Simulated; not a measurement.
# NbO2Se2, a composed functional: a self-consistent calculation at fixed positions

Program: an electronic-structure code (development build), plane waves with its own PAW datasets. The cell is a known structure type with other elements put in, then strained and with its atoms displaced. It was generated, and needn't be a real material.

## Input

Lengths are in Å, energies in eV and positions fractional. Keys for the starting density, mixing and convergence are left out.

```yaml
crystal:
  lattice:
    - [4.733303, -0.047506, 0.033767]
    - [-2.407793, 4.106952, -0.050561]
    - [-2.338372, 1.336459, 5.72473]
  atoms:
    - { symbol: Nb, position: [0.001516, 0.026442, 0.997167] }
    - { symbol: O, position: [0.114045, 0.87411, 0.381607] }
    - { symbol: O, position: [0.86873, 0.118851, 0.629921] }
    - { symbol: Se, position: [0.28163, 0.706465, 0.87684] }
    - { symbol: Se, position: [0.708807, 0.303661, 0.111905] }
kpoints:
  mp_grid: { grid: [5, 5, 3], shift: [0.0, 0.0, 0.5] }
magnetization:
  spin_polarized: false
scf:
  occupations: { method: fermi_dirac }
  lower_state_search: "off"
hamiltonian:
  pseudopotentials: { kind: paw }
  xc:
    exchange: { pbe: { weight: 1.0, kappa: 0.776, mu: 0.2652 } }
    correlation: pbesol
basis:
  ecutwfc: 420
```

## Result

- Free energy: -16723.9691 eV per cell, -3344.7938 eV per atom (its zero depends on the PAW datasets)
- Energy extrapolated to zero smearing: -16723.8713 eV per cell
- Valence electrons: 57
- k-points at the start of the run: 38
- Spin: not polarised

Electrons near each atom are the smooth valence density's integral over a sphere (radii in Å: Nb 1.40, O 0.95, Se 1.40). The spheres may overlap, only waves up to 11 Å⁻¹ are summed, and the values aren't ionic charges.

| Atom | Electrons |
|---|---|
| Nb 1 | 11.10 |
| O 2 | 5.31 |
| O 3 | 5.35 |
| Se 4 | 14.76 |
| Se 5 | 14.78 |

Long-wave Fourier components of the smooth valence density, as its integral over the cell times exp(-iG·r), in electrons:

| h k l | d, Å | Re | Im |
|---|---|---|---|
| 0 0 1 | 5.752 | 23.2 | 1.20 |
| 1 -1 -1 | 3.998 | 8.00 | 1.46 |
| 0 1 0 | 3.987 | 8.19 | -1.05 |
| 1 0 0 | 3.955 | 10.1 | 0.16 |
| 1 -1 0 | 3.756 | -12.5 | 0.01 |
| 1 0 -1 | 3.667 | -12.0 | -0.14 |
| 0 1 1 | 3.667 | -13.1 | -1.27 |
| 0 1 -1 | 2.990 | 6.79 | -2.37 |
| 1 0 1 | 2.962 | 8.31 | 0.59 |
| 1 -1 -2 | 2.953 | 6.97 | -0.18 |
| 0 0 2 | 2.876 | 8.65 | 0.41 |
| 1 -1 1 | 2.676 | -19.6 | -0.82 |
| 1 0 -2 | 2.624 | -19.3 | -0.17 |
| 0 1 2 | 2.614 | -19.1 | -1.24 |

This state isn't known to be the ground state.
